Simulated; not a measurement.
# Mg2Ga4S, r2SCAN: a self-consistent calculation at fixed positions

Program: an electronic-structure code (development build), plane waves with its own PAW datasets. The cell is a crystal's, with a point defect. It was generated, and needn't be a real material.

## Input

Lengths are in Å, energies in eV and positions fractional. Keys for the starting density, mixing and convergence are left out.

```yaml
crystal:
  lattice:
    - [4.607521, 0.031569, -0.003816]
    - [-2.276421, 3.981992, 0.010351]
    - [-0.006134, 0.015673, 7.483551]
  atoms:
    - { symbol: Mg, position: [0.005928, 0.008775, 0.254491] }
    - { symbol: Mg, position: [0.984769, 0.986078, 0.749506] }
    - { symbol: Ga, position: [0.310464, 0.654872, 0.460008] }
    - { symbol: Ga, position: [0.667844, 0.348631, 0.944598] }
    - { symbol: Ga, position: [0.323011, 0.669374, 0.051147] }
    - { symbol: Ga, position: [0.6701, 0.342061, 0.552458] }
    - { symbol: S, position: [0.499735, 0.590831, 0.715932] }
kpoints:
  mp_grid: { grid: [5, 5, 3], shift: [0.0, 0.0, 0.5] }
magnetization:
  spin_polarized: false
scf:
  occupations: { method: fermi_dirac }
  lower_state_search: "off"
hamiltonian:
  pseudopotentials: { kind: paw }
  xc: r2scan
basis:
  ecutwfc: 500
```

## Result

- Free energy: -19917.9693 eV per cell, -2845.4242 eV per atom (its zero depends on the PAW datasets)
- Energy extrapolated to zero smearing: -19917.9244 eV per cell
- Valence electrons: 78
- k-points at the start of the run: 38
- Spin: not polarised

Electrons near each atom are the smooth valence density's integral over a sphere (radii in Å: Mg 1.40, Ga 1.40, S 1.32). The spheres may overlap, only waves up to 11 Å⁻¹ are summed, and the values aren't ionic charges.

| Atom | Electrons |
|---|---|
| Mg 1 | 8.66 |
| Mg 2 | 9.17 |
| Ga 3 | 12.14 |
| Ga 4 | 11.97 |
| Ga 5 | 11.83 |
| Ga 6 | 12.26 |
| S 7 | 5.94 |

Long-wave Fourier components of the smooth valence density, as its integral over the cell times exp(-iG·r), in electrons:

| h k l | d, Å | Re | Im |
|---|---|---|---|
| 0 0 1 | 7.484 | -1.70 | 6.29 |
| 1 0 0 | 4.016 | -6.66 | -0.30 |
| 0 1 0 | 3.998 | -10.1 | 2.83 |
| 1 -1 0 | 3.968 | -2.10 | 0.86 |
| 0 0 2 | 3.742 | 14.2 | -1.95 |
| 1 0 1 | 3.539 | -12.1 | -3.76 |
| 1 0 -1 | 3.538 | 11.7 | 4.51 |
| 0 1 1 | 3.532 | 8.24 | -3.30 |
| 0 1 -1 | 3.520 | -6.45 | 3.65 |
| 1 -1 -1 | 3.511 | -9.00 | -3.68 |
| 1 -1 1 | 3.501 | 8.43 | 2.10 |
| 1 0 2 | 2.738 | -24.6 | -0.13 |
| 0 1 2 | 2.737 | -25.1 | 0.78 |
| 1 0 -2 | 2.737 | -22.8 | -3.80 |

This state isn't known to be the ground state.
